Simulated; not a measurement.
# P2DyIr2, r2SCAN: a self-consistent calculation at fixed positions

Program: an electronic-structure code (development build), plane waves with its own PAW datasets. The cell is a known structure type with other elements put in, then strained and with its atoms displaced. It was generated, and needn't be a real material.

## Input

Lengths are in Å, energies in eV and positions fractional. Keys for the starting density, mixing and convergence are left out.

```yaml
crystal:
  lattice:
    - [-0.050684, 4.084378, -0.028076]
    - [4.08634, -0.050684, 0.046012]
    - [1.961481, 2.051229, -5.056389]
  atoms:
    - { symbol: P, position: [0.430499, 0.398146, 0.220806] }
    - { symbol: P, position: [0.657179, 0.617042, 0.751272] }
    - { symbol: Dy, position: [0.977842, 0.961591, 0.026877], spin: 5.0 }
    - { symbol: Ir, position: [0.778078, 0.219861, 0.523254], spin: 1.0 }
    - { symbol: Ir, position: [0.311783, 0.77096, 0.462144], spin: 1.0 }
kpoints:
  mp_grid: { grid: [5, 5, 4], shift: [0.5, 0.5, 0.0] }
magnetization:
  spin_polarized: true
scf:
  occupations: { method: fermi_dirac }
hamiltonian:
  pseudopotentials: { kind: paw }
  xc: r2scan
basis:
  ecutwfc: 500
```

## Result

- Free energy: -36038.2423 eV per cell, -7207.6485 eV per atom (its zero depends on the PAW datasets)
- Energy extrapolated to zero smearing: -36038.1494 eV per cell
- Valence electrons: 64
- k-points at the start of the run: 51
- Spin: collinear
- Total spin moment of the cell: about 4.7 μB

Electrons near each atom are the smooth valence density's integral over a sphere (radii in Å: P 1.39, Dy 1.40, Ir 1.40). The spheres may overlap, only waves up to 11 Å⁻¹ are summed, and the values aren't ionic charges. The spin moments are the program's own, from other spheres that don't overlap.

| Atom | Electrons | Spin moment, μB |
|---|---|---|
| P 1 | 5.04 | -0.01 |
| P 2 | 5.06 | -0.01 |
| Dy 3 | 17.86 | 4.62 |
| Ir 4 | 16.21 | 0.04 |
| Ir 5 | 16.23 | 0.05 |

Long-wave Fourier components of the smooth valence density, as its integral over the cell times exp(-iG·r), in electrons:

| h k l | d, Å | Re | Im |
|---|---|---|---|
| 0 0 1 | 5.064 | -10.4 | -3.99 |
| 0 1 0 | 3.818 | 14.0 | 3.82 |
| 1 0 1 | 3.804 | 8.84 | 0.80 |
| 1 0 0 | 3.770 | 8.14 | 3.84 |
| 0 1 1 | 3.759 | 11.6 | 0.98 |
| 1 -1 0 | 2.924 | -3.06 | 4.00 |
| 1 1 1 | 2.853 | -3.76 | 5.76 |
| 0 1 -1 | 2.631 | 5.72 | 4.47 |
| 1 0 2 | 2.619 | 17.3 | -3.30 |
| 1 0 -1 | 2.585 | 16.6 | 1.31 |
| 0 1 2 | 2.574 | 8.77 | -1.34 |
| 1 -1 1 | 2.560 | 26.6 | -7.29 |
| 0 0 2 | 2.532 | 23.2 | -2.67 |
| 1 -1 -1 | 2.505 | 26.1 | -4.97 |

This state isn't known to be the ground state. An open f shell has many self-consistent states, and a run often ends in a higher one.
